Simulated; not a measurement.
# In6Ce6Pd6, r2SCAN: a self-consistent calculation at fixed positions

Program: an electronic-structure code (development build), plane waves with its own PAW datasets. The cell is disordered. It was generated, and needn't be a real material.

## Input

Lengths are in Å, energies in eV and positions fractional. Keys for the starting density, mixing and convergence are left out.

```yaml
crystal:
  lattice:
    - [7.533204, -0.974406, -0.264144]
    - [-1.30428, 7.611506, 0.212295]
    - [-0.594778, -0.534097, 7.669919]
  atoms:
    - { symbol: In, position: [0.272545, 0.227382, 0.058778] }
    - { symbol: In, position: [0.081536, 0.449596, 0.476996] }
    - { symbol: In, position: [0.629393, 0.530779, 0.872331] }
    - { symbol: In, position: [0.810851, 0.598484, 0.232637] }
    - { symbol: In, position: [0.451311, 0.672495, 0.077126] }
    - { symbol: In, position: [0.122747, 0.490664, 0.151038] }
    - { symbol: Ce, position: [0.735493, 0.929227, 0.843561] }
    - { symbol: Ce, position: [0.914889, 0.366496, 0.805121] }
    - { symbol: Ce, position: [0.658056, 0.874141, 0.403946] }
    - { symbol: Ce, position: [0.279948, 0.758079, 0.736974] }
    - { symbol: Ce, position: [0.494455, 0.166448, 0.611553] }
    - { symbol: Ce, position: [0.20047, 0.862125, 0.323338] }
    - { symbol: Pd, position: [0.995903, 0.733562, 0.975802] }
    - { symbol: Pd, position: [0.287028, 0.379688, 0.758257] }
    - { symbol: Pd, position: [0.891672, 0.665072, 0.572083] }
    - { symbol: Pd, position: [0.741218, 0.267809, 0.334415] }
    - { symbol: Pd, position: [0.018285, 0.15294, 0.27437] }
    - { symbol: Pd, position: [0.412909, 0.457895, 0.399763] }
kpoints:
  mp_grid: { grid: [3, 3, 3], shift: [0.0, 0.5, 0.0] }
magnetization:
  spin_polarized: false
scf:
  occupations: { method: fermi_dirac }
  lower_state_search: "off"
hamiltonian:
  pseudopotentials: { kind: paw }
  xc: r2scan
basis:
  ecutwfc: 500
```

## Result

- Free energy: -115123.5862 eV per cell, -6395.7548 eV per atom (its zero depends on the PAW datasets)
- Energy extrapolated to zero smearing: -115123.0371 eV per cell
- Valence electrons: 258
- k-points at the start of the run: 14
- Spin: not polarised

Electrons near each atom are the smooth valence density's integral over a sphere (radii in Å: In 1.40, Ce 1.40, Pd 1.40). The spheres may overlap, only waves up to 11 Å⁻¹ are summed, and the values aren't ionic charges.

| Atom | Electrons |
|---|---|
| In 1 | 11.52 |
| In 2 | 11.93 |
| In 3 | 11.81 |
| In 4 | 11.75 |
| In 5 | 11.81 |
| In 6 | 11.95 |
| Ce 7 | 9.43 |
| Ce 8 | 9.53 |
| Ce 9 | 9.41 |
| Ce 10 | 9.48 |
| Ce 11 | 9.48 |
| Ce 12 | 9.44 |
| Pd 13 | 17.48 |
| Pd 14 | 17.51 |
| Pd 15 | 17.40 |
| Pd 16 | 17.35 |
| Pd 17 | 17.39 |
| Pd 18 | 17.23 |

Long-wave Fourier components of the smooth valence density, as its integral over the cell times exp(-iG·r), in electrons:

| h k l | d, Å | Re | Im |
|---|---|---|---|
| 0 0 1 | 7.657 | -8.60 | -18.7 |
| 0 1 0 | 7.369 | -56.9 | 1.30 |
| 1 0 0 | 7.215 | 22.6 | -5.12 |
| 1 -1 0 | 6.157 | 12.1 | 3.46 |
| 1 0 -1 | 5.583 | 0.98 | 4.05 |
| 0 1 -1 | 5.479 | 13.9 | 21.0 |
| 0 1 1 | 5.155 | -12.3 | 11.5 |
| 1 0 1 | 4.972 | 8.48 | -25.0 |
| 1 -1 -1 | 4.914 | 3.95 | -1.28 |
| 1 -1 1 | 4.691 | 24.9 | 1.07 |
| 1 1 0 | 4.523 | -16.8 | 19.4 |
| 1 1 -1 | 4.096 | 23.9 | 11.1 |
| 0 0 2 | 3.828 | -13.4 | 24.9 |
| 1 -2 0 | 3.770 | -37.1 | 8.90 |

This state isn't known to be the ground state.
